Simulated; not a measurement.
# Cu6Sn2, r2SCAN0: a self-consistent calculation at fixed positions

Program: an electronic-structure code (development build), plane waves with its own PAW datasets. The cell is strained, with displaced atoms. It was generated, and needn't be a real material.

## Input

Lengths are in Å, energies in eV and positions fractional. Keys for the starting density, mixing and convergence are left out.

```yaml
crystal:
  lattice:
    - [5.531016, -0.020266, 0.00175]
    - [-0.015947, 4.26166, 0.111092]
    - [0.001511, 0.121893, 4.887613]
  atoms:
    - { symbol: Cu, position: [0.038999, 0.587332, 0.716671] }
    - { symbol: Cu, position: [0.484763, 0.972724, 0.293419] }
    - { symbol: Sn, position: [0.004601, 0.987243, 0.342138] }
    - { symbol: Sn, position: [0.528091, 0.547937, 0.66477] }
    - { symbol: Cu, position: [0.259123, 0.940772, 0.847613] }
    - { symbol: Cu, position: [0.744997, 0.048786, 0.81768] }
    - { symbol: Cu, position: [0.756578, 0.454695, 0.127193] }
    - { symbol: Cu, position: [0.235401, 0.539642, 0.172506] }
kpoints:
  mp_grid: { grid: [2, 3, 3], shift: [0, 0, 0] }
magnetization:
  spin_polarized: false
scf:
  occupations: { method: fermi_dirac }
hamiltonian:
  pseudopotentials: { kind: paw }
  xc: r2scan0
basis:
  ecutwfc: 500
```

## Result

The hybrid ran on the mesh above. Its free energy and density were then corrected to a 3×4×4 mesh, by adding the change that an r2SCAN run showed between the two meshes.

- Free energy: -51849.6203 eV per cell, -6481.2025 eV per atom (its zero depends on the PAW datasets)
- Valence electrons: 142
- k-points at the start of the run: 10
- Spin: not polarised

Electrons near each atom are the smooth valence density's integral over a sphere (radii in Å: Cu 1.40, Sn 1.40). The spheres may overlap, only waves up to 11 Å⁻¹ are summed, and the values aren't ionic charges.

| Atom | Electrons |
|---|---|
| Cu 1 | 19.04 |
| Cu 2 | 18.68 |
| Sn 3 | 12.41 |
| Sn 4 | 12.48 |
| Cu 5 | 19.08 |
| Cu 6 | 18.74 |
| Cu 7 | 18.72 |
| Cu 8 | 18.81 |

Long-wave Fourier components of the smooth valence density, as its integral over the cell times exp(-iG·r), in electrons:

| h k l | d, Å | Re | Im |
|---|---|---|---|
| 1 0 0 | 5.531 | 0.51 | -4.12 |
| 0 0 1 | 4.883 | 16.9 | 2.69 |
| 0 1 0 | 4.258 | 1.89 | 15.8 |
| 1 0 1 | 3.662 | -2.42 | 12.8 |
| 1 0 -1 | 3.659 | 4.49 | -9.68 |
| 1 -1 0 | 3.386 | -33.9 | -2.85 |
| 1 1 0 | 3.362 | 6.41 | 3.69 |
| 0 1 1 | 3.293 | -11.9 | 2.60 |
| 0 1 -1 | 3.131 | 2.16 | -10.6 |
| 1 -1 -1 | 2.836 | -16.6 | -3.35 |
| 1 1 1 | 2.823 | -3.47 | 0.93 |
| 2 0 0 | 2.765 | -15.0 | -7.74 |
| 1 -1 1 | 2.732 | -7.78 | -5.51 |
| 1 1 -1 | 2.718 | 14.7 | -10.2 |

This state isn't known to be the ground state.
